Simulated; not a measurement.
# Tb6Mn6Si2Ga4, PBE: a self-consistent calculation at fixed positions

Program: an electronic-structure code (development build), plane waves with its own PAW datasets. The cell is disordered. It was generated, and needn't be a real material.

## Input

Lengths are in Å, energies in eV and positions fractional. Keys for the starting density, mixing and convergence are left out.

```yaml
crystal:
  lattice:
    - [7.980487, -1.170801, 0.124911]
    - [0.89599, 6.107614, 0.200536]
    - [0.260092, -0.419726, 8.217654]
  atoms:
    - { symbol: Tb, position: [0.712742, 0.569915, 0.968011] }
    - { symbol: Tb, position: [0.611301, 0.367759, 0.620717] }
    - { symbol: Tb, position: [0.010188, 0.382684, 0.717854] }
    - { symbol: Tb, position: [0.048733, 0.700177, 0.154344] }
    - { symbol: Tb, position: [0.329445, 0.293607, 0.094519] }
    - { symbol: Tb, position: [0.441041, 0.798076, 0.210583] }
    - { symbol: Mn, position: [0.928975, 0.33321, 0.366994] }
    - { symbol: Mn, position: [0.941048, 0.932157, 0.856968] }
    - { symbol: Mn, position: [0.327131, 0.596271, 0.809554] }
    - { symbol: Mn, position: [0.353756, 0.138653, 0.443931] }
    - { symbol: Mn, position: [0.751308, 0.701929, 0.389768] }
    - { symbol: Mn, position: [0.26446, 0.538605, 0.468925] }
    - { symbol: Si, position: [0.256319, 0.079408, 0.794934] }
    - { symbol: Si, position: [0.6466, 0.96065, 0.773183] }
    - { symbol: Ga, position: [0.138607, 0.887616, 0.574535] }
    - { symbol: Ga, position: [0.629901, 0.351354, 0.270399] }
    - { symbol: Ga, position: [0.855272, 0.019241, 0.560033] }
    - { symbol: Ga, position: [0.486857, 0.8025, 0.563717] }
kpoints:
  mp_grid: { grid: [3, 3, 3], shift: [0.0, 0.0, 0.5] }
magnetization:
  spin_polarized: false
scf:
  occupations: { method: fermi_dirac }
  lower_state_search: "off"
hamiltonian:
  pseudopotentials: { kind: paw }
  xc: pbe
basis:
  ecutwfc: 420
```

## Result

- Free energy: -99419.0377 eV per cell, -5523.2799 eV per atom (its zero depends on the PAW datasets)
- Energy extrapolated to zero smearing: -99416.4569 eV per cell
- Valence electrons: 264
- k-points at the start of the run: 14
- Spin: not polarised

Electrons near each atom are the smooth valence density's integral over a sphere (radii in Å: Tb 1.40, Mn 1.40, Si 1.40, Ga 1.40). The spheres may overlap, only waves up to 11 Å⁻¹ are summed, and the values aren't ionic charges.

| Atom | Electrons |
|---|---|
| Tb 1 | 16.94 |
| Tb 2 | 16.98 |
| Tb 3 | 16.92 |
| Tb 4 | 16.86 |
| Tb 5 | 16.89 |
| Tb 6 | 16.96 |
| Mn 7 | 14.18 |
| Mn 8 | 14.26 |
| Mn 9 | 14.10 |
| Mn 10 | 14.35 |
| Mn 11 | 14.34 |
| Mn 12 | 14.32 |
| Si 13 | 3.15 |
| Si 14 | 3.29 |
| Ga 15 | 12.23 |
| Ga 16 | 12.07 |
| Ga 17 | 12.32 |
| Ga 18 | 12.30 |

Long-wave Fourier components of the smooth valence density, as its integral over the cell times exp(-iG·r), in electrons:

| h k l | d, Å | Re | Im |
|---|---|---|---|
| 0 0 1 | 8.220 | -37.9 | -2.14 |
| 1 0 0 | 8.055 | -5.73 | -4.77 |
| 0 1 0 | 6.176 | -34.2 | 13.9 |
| 1 0 1 | 5.915 | 1.72 | 16.9 |
| 1 0 -1 | 5.604 | 7.98 | -19.7 |
| 0 1 -1 | 4.970 | -18.1 | 5.23 |
| 0 1 1 | 4.906 | -7.79 | 19.9 |
| 1 1 0 | 4.904 | 12.5 | -5.48 |
| 1 -1 0 | 4.898 | 9.33 | -6.73 |
| 1 -1 1 | 4.291 | -2.54 | -4.15 |
| 1 1 1 | 4.253 | -12.5 | 35.9 |
| 1 1 -1 | 4.171 | -4.28 | -14.0 |
| 1 -1 -1 | 4.129 | 39.6 | -24.3 |
| 0 0 2 | 4.110 | 5.77 | -9.19 |

This state isn't known to be the ground state.
